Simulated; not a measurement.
# Cm4As4, a composed functional: a self-consistent calculation at fixed positions

Program: an electronic-structure code (development build), plane waves with its own PAW datasets. The cell is strained, with displaced atoms. It was generated, and needn't be a real material.

## Input

Lengths are in Å, energies in eV and positions fractional. Keys for the starting density, mixing and convergence are left out.

```yaml
crystal:
  lattice:
    - [-5.74165, -0.025761, 0.023361]
    - [-0.023361, 0.164986, 5.884192]
    - [2.884905, 6.227743, 3.095401]
  atoms:
    - { symbol: Cm, position: [0.771424, 0.224041, 0.510204] }
    - { symbol: Cm, position: [0.255809, 0.709215, 0.516012] }
    - { symbol: Cm, position: [0.006367, 0.482109, 0.013938] }
    - { symbol: Cm, position: [0.502652, 0.993652, 0.01242] }
    - { symbol: As, position: [0.988974, 0.989332, 1.6e-05] }
    - { symbol: As, position: [0.51875, 0.510467, 0.017325] }
    - { symbol: As, position: [0.766619, 0.752368, 0.508938] }
    - { symbol: As, position: [0.248718, 0.229661, 0.513625] }
kpoints:
  mp_grid: { grid: [4, 4, 3], shift: [0.0, 0.0, 0.0] }
magnetization:
  spin_polarized: false
scf:
  occupations: { method: fermi_dirac }
  lower_state_search: standard
hamiltonian:
  pseudopotentials: { kind: paw }
  xc: { exchange: r2scan, correlation: pbesol }
basis:
  ecutwfc: 500
```

## Result

- Free energy: -84337.4727 eV per cell, -10542.1841 eV per atom (its zero depends on the PAW datasets)
- Energy extrapolated to zero smearing: -84337.2654 eV per cell
- Valence electrons: 132
- k-points at the start of the run: 26
- Spin: not polarised

Electrons near each atom are the smooth valence density's integral over a sphere (radii in Å: Cm 1.40, As 1.40). The spheres may overlap, only waves up to 11 Å⁻¹ are summed, and the values aren't ionic charges.

| Atom | Electrons |
|---|---|
| Cm 1 | 15.44 |
| Cm 2 | 15.41 |
| Cm 3 | 15.41 |
| Cm 4 | 15.41 |
| As 5 | 14.29 |
| As 6 | 14.30 |
| As 7 | 14.31 |
| As 8 | 14.31 |

Long-wave Fourier components of the smooth valence density, as its integral over the cell times exp(-iG·r), in electrons:

| h k l | d, Å | Re | Im |
|---|---|---|---|
| 0 0 1 | 6.125 | -0.01 | 0.44 |
| 0 1 1 | 5.417 | -0.53 | 2.43 |
| 1 0 -1 | 5.217 | -3.80 | 0.79 |
| 0 1 0 | 5.189 | 0.67 | 0.56 |
| 1 0 0 | 5.181 | 2.92 | 1.95 |
| 1 1 0 | 4.124 | -0.39 | 1.12 |
| 1 -1 -1 | 4.090 | -0.55 | -3.20 |
| 1 -1 -2 | 3.474 | 0.50 | 4.22 |
| 1 1 1 | 3.473 | -0.08 | -3.26 |
| 0 1 2 | 3.443 | 1.07 | 3.18 |
| 1 1 -1 | 3.371 | 1.23 | -4.79 |
| 1 0 -2 | 3.342 | 3.73 | -0.06 |
| 1 -1 0 | 3.333 | 1.89 | 5.62 |
| 1 0 1 | 3.313 | -1.33 | 3.07 |

This state isn't known to be the ground state.
